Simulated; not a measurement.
# Bi4Pd2O8, a composed functional: a self-consistent calculation at fixed positions

Program: an electronic-structure code (development build), plane waves with its own PAW datasets. The cell is strained, with displaced atoms. It was generated, and needn't be a real material.

## Input

Lengths are in Å, energies in eV and positions fractional. Keys for the starting density, mixing and convergence are left out.

```yaml
crystal:
  lattice:
    - [0.019806, -0.018081, 6.014347]
    - [4.212391, -4.267992, 3.034818]
    - [4.421226, 4.496634, -3.005915]
  atoms:
    - { symbol: Bi, position: [0.304639, 0.84651, 0.528024] }
    - { symbol: Bi, position: [0.190112, 0.493559, 0.846331] }
    - { symbol: Bi, position: [0.690518, 0.135921, 0.532935] }
    - { symbol: Bi, position: [0.837693, 0.495794, 0.15087] }
    - { symbol: Pd, position: [0.150112, 0.00121, 0.966122] }
    - { symbol: Pd, position: [0.68477, 0.022269, 0.004544] }
    - { symbol: O, position: [0.215695, 0.118251, 0.298407] }
    - { symbol: O, position: [0.323963, 0.674612, 0.101746] }
    - { symbol: O, position: [0.002181, 0.889159, 0.678968] }
    - { symbol: O, position: [0.961319, 0.288851, 0.895241] }
    - { symbol: O, position: [0.768465, 0.70471, 0.90235] }
    - { symbol: O, position: [0.870081, 0.895432, 0.327618] }
    - { symbol: O, position: [0.534734, 0.328577, 0.120944] }
    - { symbol: O, position: [0.457849, 0.113699, 0.691845] }
kpoints:
  mp_grid: { grid: [4, 3, 3], shift: [0.5, 0.5, 0.5] }
magnetization:
  spin_polarized: false
scf:
  occupations: { method: fermi_dirac }
  lower_state_search: "off"
hamiltonian:
  pseudopotentials: { kind: paw }
  xc:
    exchange: { pbe: { weight: 1.0, kappa: 1.27, mu: 0.2335 } }
    correlation: { pbe: { weight: 1.0, beta: 0.0726 } }
basis:
  ecutwfc: 420
```

## Result

- Free energy: -68238.2287 eV per cell, -4874.1592 eV per atom (its zero depends on the PAW datasets)
- Energy extrapolated to zero smearing: -68238.2031 eV per cell
- Valence electrons: 144
- k-points at the start of the run: 18
- Spin: not polarised

Electrons near each atom are the smooth valence density's integral over a sphere (radii in Å: Bi 1.40, Pd 1.40, O 0.95). The spheres may overlap, only waves up to 11 Å⁻¹ are summed, and the values aren't ionic charges.

| Atom | Electrons |
|---|---|
| Bi 1 | 12.62 |
| Bi 2 | 12.87 |
| Bi 3 | 13.12 |
| Bi 4 | 12.63 |
| Pd 5 | 17.91 |
| Pd 6 | 17.55 |
| O 7 | 5.52 |
| O 8 | 5.65 |
| O 9 | 5.85 |
| O 10 | 5.76 |
| O 11 | 5.63 |
| O 12 | 5.64 |
| O 13 | 5.65 |
| O 14 | 5.66 |

Long-wave Fourier components of the smooth valence density, as its integral over the cell times exp(-iG·r), in electrons:

| h k l | d, Å | Re | Im |
|---|---|---|---|
| 0 0 1 | 6.306 | 30.8 | 7.14 |
| 0 1 0 | 5.983 | 31.3 | -2.82 |
| 1 1 -1 | 4.969 | 2.29 | -1.06 |
| 1 1 0 | 4.949 | 7.00 | 8.04 |
| 1 0 0 | 4.939 | 8.16 | 0.79 |
| 1 0 -1 | 4.917 | -0.35 | 0.94 |
| 0 1 -1 | 4.369 | -8.33 | -9.69 |
| 0 1 1 | 4.312 | -9.01 | 3.08 |
| 1 1 -2 | 3.325 | 14.7 | 11.4 |
| 1 0 1 | 3.317 | 18.8 | 7.10 |
| 1 1 1 | 3.307 | -15.8 | -5.89 |
| 1 0 -2 | 3.296 | -18.2 | -12.6 |
| 1 2 -1 | 3.235 | -15.8 | -15.7 |
| 1 2 0 | 3.218 | 19.0 | 12.3 |

This state isn't known to be the ground state.
